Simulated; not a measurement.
# CuCrS2, PBE0: a self-consistent calculation at fixed positions

Program: an electronic-structure code (development build), plane waves with its own PAW datasets. The cell is strained, with displaced atoms. It was generated, and needn't be a real material.

## Input

Lengths are in Å, energies in eV and positions fractional. Keys for the starting density, mixing and convergence are left out.

```yaml
crystal:
  lattice:
    - [3.494824, -0.041509, -0.026454]
    - [-1.78336, 3.082383, 0.002097]
    - [-0.023394, -2.064091, 6.298598]
  atoms:
    - { symbol: Cu, position: [0.143415, 0.29474, 0.444123], spin: 1.0 }
    - { symbol: Cr, position: [0.935153, 0.905757, 0.984787], spin: -3.0 }
    - { symbol: S, position: [0.303671, 0.491762, 0.731861], spin: 0.0 }
    - { symbol: S, position: [0.806616, 0.590812, 0.278643], spin: 0.0 }
kpoints:
  mp_grid: { grid: [4, 4, 2], shift: [0, 0, 0] }
magnetization:
  spin_polarized: true
scf:
  occupations: { method: fermi_dirac }
hamiltonian:
  pseudopotentials: { kind: paw }
  xc: pbe0
basis:
  ecutwfc: 420
```

## Result

The hybrid ran on the mesh above. Its free energy and density were then corrected to a 6×6×3 mesh, by adding the change that a PBE run showed between the two meshes.

- Free energy: -11807.0166 eV per cell, -2951.7542 eV per atom (its zero depends on the PAW datasets)
- Valence electrons: 45
- k-points at the start of the run: 20
- Spin: collinear
- Total spin moment of the cell: about -3.0 μB

Electrons near each atom are the smooth valence density's integral over a sphere (radii in Å: Cu 1.40, Cr 1.40, S 1.32). The spheres may overlap, only waves up to 11 Å⁻¹ are summed, and the values aren't ionic charges. The spin moments are the program's own, from other spheres that don't overlap.

| Atom | Electrons | Spin moment, μB |
|---|---|---|
| Cu 1 | 19.57 | 0.15 |
| Cr 2 | 12.99 | -3.11 |
| S 3 | 5.95 | 0.17 |
| S 4 | 5.58 | 0.11 |

Long-wave Fourier components of the smooth valence density, as the integral over the cell of the density times exp(-iG·r), in electrons:

| h k l | d, Å | Re | Im |
|---|---|---|---|
| 0 0 1 | 6.290 | -5.68 | -4.82 |
| 0 0 2 | 3.145 | 15.3 | 11.8 |
| 1 -1 0 | 3.031 | 19.3 | 10.0 |
| 0 1 -1 | 3.025 | 15.9 | 16.5 |
| 1 0 0 | 2.959 | 17.5 | -7.68 |
| 1 -1 1 | 2.908 | 0.40 | -14.1 |
| 0 1 0 | 2.905 | -1.01 | -7.41 |
| 1 0 -1 | 2.876 | -0.45 | 17.9 |
| 1 -1 -1 | 2.582 | 0.40 | -10.2 |
| 0 1 -2 | 2.577 | 0.22 | -5.01 |
| 1 0 1 | 2.515 | -0.87 | 9.66 |
| 1 0 -2 | 2.370 | 8.08 | -11.4 |
| 0 1 1 | 2.369 | 6.38 | 17.5 |
| 1 -1 2 | 2.369 | 6.75 | 12.9 |

This state isn't known to be the ground state. The atoms' spin moments are those before the correction to the finer mesh. A hybrid can settle in a wrong state on a partly filled d or f shell, so these values are doubtful.
